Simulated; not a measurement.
# Na6Al2P4, PBE: a self-consistent calculation at fixed positions

Program: an electronic-structure code (development build), plane waves with its own PAW datasets. The cell is a slab in vacuum. It was generated, and needn't be a real material.

## Input

Lengths are in Å, energies in eV and positions fractional. Keys for the starting density, mixing and convergence are left out.

```yaml
crystal:
  lattice:
    - [6.190584, 0.0, 0.0]
    - [-0.053744, 6.780485, 0.0]
    - [0.0, 0.0, 17.426378]
  atoms:
    - { symbol: Na, position: [0.205154, 0.557612, 0.038872] }
    - { symbol: Na, position: [0.701819, 0.54605, 0.038948] }
    - { symbol: Al, position: [0.191944, 0.049218, 0.039229] }
    - { symbol: Al, position: [0.704821, 0.053711, 0.034364] }
    - { symbol: P, position: [0.944567, 0.245687, 0.115633] }
    - { symbol: P, position: [0.447662, 0.353039, 0.341109] }
    - { symbol: P, position: [0.942739, 0.74716, 0.33689] }
    - { symbol: P, position: [0.454298, 0.851574, 0.113723] }
    - { symbol: Na, position: [0.948267, 0.365624, 0.2687] }
    - { symbol: Na, position: [0.447578, 0.231352, 0.184725] }
    - { symbol: Na, position: [0.955202, 0.857478, 0.184213] }
    - { symbol: Na, position: [0.452508, 0.750111, 0.270731] }
kpoints:
  mp_grid: { grid: [3, 3, 1], shift: [0.5, 0.5, 0.0] }
magnetization:
  spin_polarized: false
scf:
  occupations: { method: fermi_dirac }
  lower_state_search: "off"
hamiltonian:
  pseudopotentials: { kind: paw }
  xc: pbe
basis:
  ecutwfc: 420
```

## Result

- Free energy: -13012.8667 eV per cell, -1084.4056 eV per atom (its zero depends on the PAW datasets)
- Energy extrapolated to zero smearing: -13012.6793 eV per cell
- Valence electrons: 80
- k-points at the start of the run: 5
- Spin: not polarised

Electrons near each atom are the smooth valence density's integral over a sphere (radii in Å: Na 1.40, Al 1.40, P 1.39). The spheres may overlap, only waves up to 11 Å⁻¹ are summed, and the values aren't ionic charges.

| Atom | Electrons |
|---|---|
| Na 1 | 8.25 |
| Na 2 | 8.25 |
| Al 3 | 1.90 |
| Al 4 | 1.90 |
| P 5 | 4.49 |
| P 6 | 3.90 |
| P 7 | 3.93 |
| P 8 | 4.46 |
| Na 9 | 8.25 |
| Na 10 | 8.28 |
| Na 11 | 8.30 |
| Na 12 | 8.23 |

Long-wave Fourier components of the smooth valence density, as the integral over the cell of the density times exp(-iG·r), in electrons:

| h k l | d, Å | Re | Im |
|---|---|---|---|
| 0 0 1 | 17.426 | 29.6 | -54.1 |
| 0 0 2 | 8.713 | -11.3 | -19.4 |
| 0 1 0 | 6.780 | -10.6 | 4.20 |
| 0 1 1 | 6.319 | -2.88 | 5.01 |
| 0 1 -1 | 6.319 | -6.16 | -1.53 |
| 1 0 0 | 6.190 | -0.06 | 0.21 |
| 1 0 1 | 5.833 | 0.27 | -0.06 |
| 1 0 -1 | 5.833 | 0.07 | 0.07 |
| 0 0 3 | 5.809 | 8.64 | -0.34 |
| 0 1 2 | 5.351 | -8.86 | -2.17 |
| 0 1 -2 | 5.351 | -6.25 | 6.49 |
| 1 0 2 | 5.046 | -0.48 | -0.39 |
| 1 0 -2 | 5.046 | -0.11 | 0.34 |
| 1 -1 0 | 4.590 | -1.17 | -0.72 |

This state isn't known to be the ground state.
